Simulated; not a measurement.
# Pd4Al2Ca4CsF6Nb, PBE: a self-consistent calculation at fixed positions

Program: an electronic-structure code (development build), plane waves with its own PAW datasets. The cell is a stack of two films. It was generated, and needn't be a real material.

## Input

Lengths are in Å, energies in eV and positions fractional. Keys for the starting density, mixing and convergence are left out.

```yaml
crystal:
  lattice:
    - [5.490655, 0.034353, 0.00946]
    - [0.770342, 7.774185, 0.006348]
    - [0.015882, 0.006134, 9.311992]
  atoms:
    - { symbol: Pd, position: [0.917245, 0.942346, 0.346398] }
    - { symbol: Pd, position: [0.535955, 0.437019, 0.485686] }
    - { symbol: Pd, position: [0.397835, 0.954819, 0.346952] }
    - { symbol: Pd, position: [0.78392, 0.452891, 0.217332] }
    - { symbol: Al, position: [0.717131, 0.687211, 0.418312] }
    - { symbol: Al, position: [0.60432, 0.213683, 0.277028] }
    - { symbol: Ca, position: [0.25492, 0.609417, 0.223728] }
    - { symbol: Ca, position: [0.70401, 0.832158, 0.058166] }
    - { symbol: Ca, position: [0.064232, 0.270533, 0.464131] }
    - { symbol: Ca, position: [0.10669, 0.132704, 0.079968] }
    - { symbol: Cs, position: [0.443793, 0.117493, 0.700933] }
    - { symbol: F, position: [0.764748, 0.433935, 0.624574] }
    - { symbol: F, position: [0.983833, 0.169159, 0.883882] }
    - { symbol: F, position: [0.664313, 0.758157, 0.658141] }
    - { symbol: F, position: [0.108933, 0.814509, 0.771295] }
    - { symbol: F, position: [0.796372, 0.572759, 0.868428] }
    - { symbol: F, position: [0.225962, 0.474327, 0.740427] }
    - { symbol: Nb, position: [0.947666, 0.619459, 0.701122] }
kpoints:
  mp_grid: { grid: [4, 3, 2], shift: [0.0, 0.0, 0.0] }
magnetization:
  spin_polarized: false
scf:
  occupations: { method: fermi_dirac }
  lower_state_search: "off"
hamiltonian:
  pseudopotentials: { kind: paw }
  xc: pbe
basis:
  ecutwfc: 420
```

## Result

- Free energy: -51314.5201 eV per cell, -2850.8067 eV per atom (its zero depends on the PAW datasets)
- Energy extrapolated to zero smearing: -51314.3899 eV per cell
- Valence electrons: 182
- k-points at the start of the run: 14
- Spin: not polarised

Electrons near each atom are the smooth valence density's integral over a sphere (radii in Å: Pd 1.40, Al 1.40, Ca 1.40, Cs 1.40, F 0.96, Nb 1.40). The spheres may overlap, only waves up to 11 Å⁻¹ are summed, and the values aren't ionic charges.

| Atom | Electrons |
|---|---|
| Pd 1 | 17.32 |
| Pd 2 | 17.83 |
| Pd 3 | 17.30 |
| Pd 4 | 17.40 |
| Al 5 | 2.27 |
| Al 6 | 2.32 |
| Ca 7 | 8.43 |
| Ca 8 | 8.36 |
| Ca 9 | 8.49 |
| Ca 10 | 8.68 |
| Cs 11 | 6.71 |
| F 12 | 6.90 |
| F 13 | 6.71 |
| F 14 | 6.79 |
| F 15 | 6.71 |
| F 16 | 6.78 |
| F 17 | 6.77 |
| Nb 18 | 12.52 |

Long-wave Fourier components of the smooth valence density, as its integral over the cell times exp(-iG·r), in electrons:

| h k l | d, Å | Re | Im |
|---|---|---|---|
| 0 0 1 | 9.312 | -31.0 | -16.8 |
| 0 1 0 | 7.769 | -13.3 | 6.09 |
| 0 1 1 | 5.969 | 3.07 | -15.1 |
| 0 1 -1 | 5.962 | 11.9 | 23.1 |
| 1 0 0 | 5.460 | 14.0 | 21.2 |
| 1 0 1 | 4.717 | 21.2 | 8.22 |
| 1 1 0 | 4.705 | -3.85 | -22.9 |
| 1 0 -1 | 4.704 | 15.7 | -8.01 |
| 0 0 2 | 4.656 | -28.1 | 9.37 |
| 1 -1 0 | 4.262 | 12.5 | -20.7 |
| 1 1 1 | 4.206 | -21.5 | -22.3 |
| 1 1 -1 | 4.194 | 4.14 | 11.0 |
| 0 1 2 | 3.996 | 5.98 | 6.66 |
| 0 1 -2 | 3.991 | 4.95 | -49.8 |

This state isn't known to be the ground state.
